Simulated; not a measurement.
# Si8Pt8Hf8, r2SCAN: a self-consistent calculation at fixed positions

Program: an electronic-structure code (development build), plane waves with its own PAW datasets. The cell is a crystal's, with a point defect. It was generated, and needn't be a real material.

## Input

Lengths are in Å, energies in eV and positions fractional. Keys for the starting density, mixing and convergence are left out.

```yaml
crystal:
  lattice:
    - [6.548057, 0.018523, -0.000237]
    - [0.021965, 7.805603, -0.037953]
    - [-0.000272, -0.036682, 7.434651]
  atoms:
    - { symbol: Si, position: [0.775398, 0.120596, 0.640676] }
    - { symbol: Si, position: [0.793949, 0.6251, 0.640719] }
    - { symbol: Pt, position: [0.736321, 0.391046, 0.10453] }
    - { symbol: Si, position: [0.735466, 0.885492, 0.124995] }
    - { symbol: Si, position: [0.257088, 0.131202, 0.86542] }
    - { symbol: Si, position: [0.247311, 0.630937, 0.870492] }
    - { symbol: Si, position: [0.253245, 0.368062, 0.371784] }
    - { symbol: Si, position: [0.234102, 0.876918, 0.374896] }
    - { symbol: Hf, position: [0.037104, 0.12956, 0.16551] }
    - { symbol: Hf, position: [0.053148, 0.598054, 0.187433] }
    - { symbol: Hf, position: [0.462762, 0.373169, 0.667705] }
    - { symbol: Hf, position: [0.474878, 0.871773, 0.670822] }
    - { symbol: Hf, position: [0.526078, 0.090619, 0.2893] }
    - { symbol: Hf, position: [0.524852, 0.62298, 0.301006] }
    - { symbol: Hf, position: [0.968208, 0.364638, 0.828123] }
    - { symbol: Hf, position: [0.993408, 0.878106, 0.8331] }
    - { symbol: Pt, position: [0.140221, 0.113721, 0.565819] }
    - { symbol: Pt, position: [0.159721, 0.606225, 0.563551] }
    - { symbol: Si, position: [0.376078, 0.397481, 0.056608] }
    - { symbol: Pt, position: [0.304735, 0.849709, 0.023688] }
    - { symbol: Pt, position: [0.646627, 0.106515, 0.95883] }
    - { symbol: Pt, position: [0.651069, 0.615536, 0.935435] }
    - { symbol: Pt, position: [0.849496, 0.371748, 0.44266] }
    - { symbol: Pt, position: [0.839498, 0.856391, 0.454938] }
kpoints:
  mp_grid: { grid: [3, 3, 3], shift: [0.5, 0.5, 0.5] }
magnetization:
  spin_polarized: false
scf:
  occupations: { method: fermi_dirac, width: 0.0431 }
  lower_state_search: "off"
hamiltonian:
  pseudopotentials: { kind: paw }
  xc: r2scan
basis:
  ecutwfc: 500
```

## Result

- Free energy: -231288.9226 eV per cell, -9637.0384 eV per atom (its zero depends on the PAW datasets)
- Energy extrapolated to zero smearing: -231288.8931 eV per cell
- Valence electrons: 384
- k-points at the start of the run: 14
- Spin: not polarised

Electrons near each atom are the smooth valence density's integral over a sphere (radii in Å: Si 1.40, Pt 1.40, Hf 1.40). The spheres may overlap, only waves up to 11 Å⁻¹ are summed, and the values aren't ionic charges.

| Atom | Electrons |
|---|---|
| Si 1 | 3.89 |
| Si 2 | 4.10 |
| Pt 3 | 17.87 |
| Si 4 | 4.15 |
| Si 5 | 3.99 |
| Si 6 | 4.59 |
| Si 7 | 3.94 |
| Si 8 | 3.84 |
| Hf 9 | 24.05 |
| Hf 10 | 24.13 |
| Hf 11 | 24.01 |
| Hf 12 | 24.01 |
| Hf 13 | 24.15 |
| Hf 14 | 24.07 |
| Hf 15 | 24.19 |
| Hf 16 | 24.26 |
| Pt 17 | 17.39 |
| Pt 18 | 17.41 |
| Si 19 | 3.77 |
| Pt 20 | 17.61 |
| Pt 21 | 17.50 |
| Pt 22 | 17.60 |
| Pt 23 | 17.24 |
| Pt 24 | 17.32 |

Long-wave Fourier components of the smooth valence density, as the integral over the cell of the density times exp(-iG·r), in electrons:

| h k l | d, Å | Re | Im |
|---|---|---|---|
| 0 1 0 | 7.805 | -2.97 | 3.20 |
| 0 0 1 | 7.434 | 7.86 | -2.48 |
| 1 0 0 | 6.548 | 9.11 | 12.9 |
| 0 1 -1 | 5.410 | 6.84 | -7.87 |
| 0 1 1 | 5.357 | 0.69 | 4.95 |
| 1 1 0 | 5.030 | 12.7 | -25.2 |
| 1 -1 0 | 5.003 | -22.9 | -1.79 |
| 1 0 -1 | 4.914 | 4.04 | 12.2 |
| 1 0 1 | 4.914 | 28.7 | 18.8 |
| 1 1 -1 | 4.179 | 22.7 | -19.3 |
| 1 -1 1 | 4.162 | -17.8 | 1.69 |
| 1 1 1 | 4.154 | 12.7 | -16.1 |
| 1 -1 -1 | 4.138 | -18.6 | -25.3 |
| 0 2 0 | 3.903 | 16.4 | 2.39 |

This state isn't known to be the ground state.
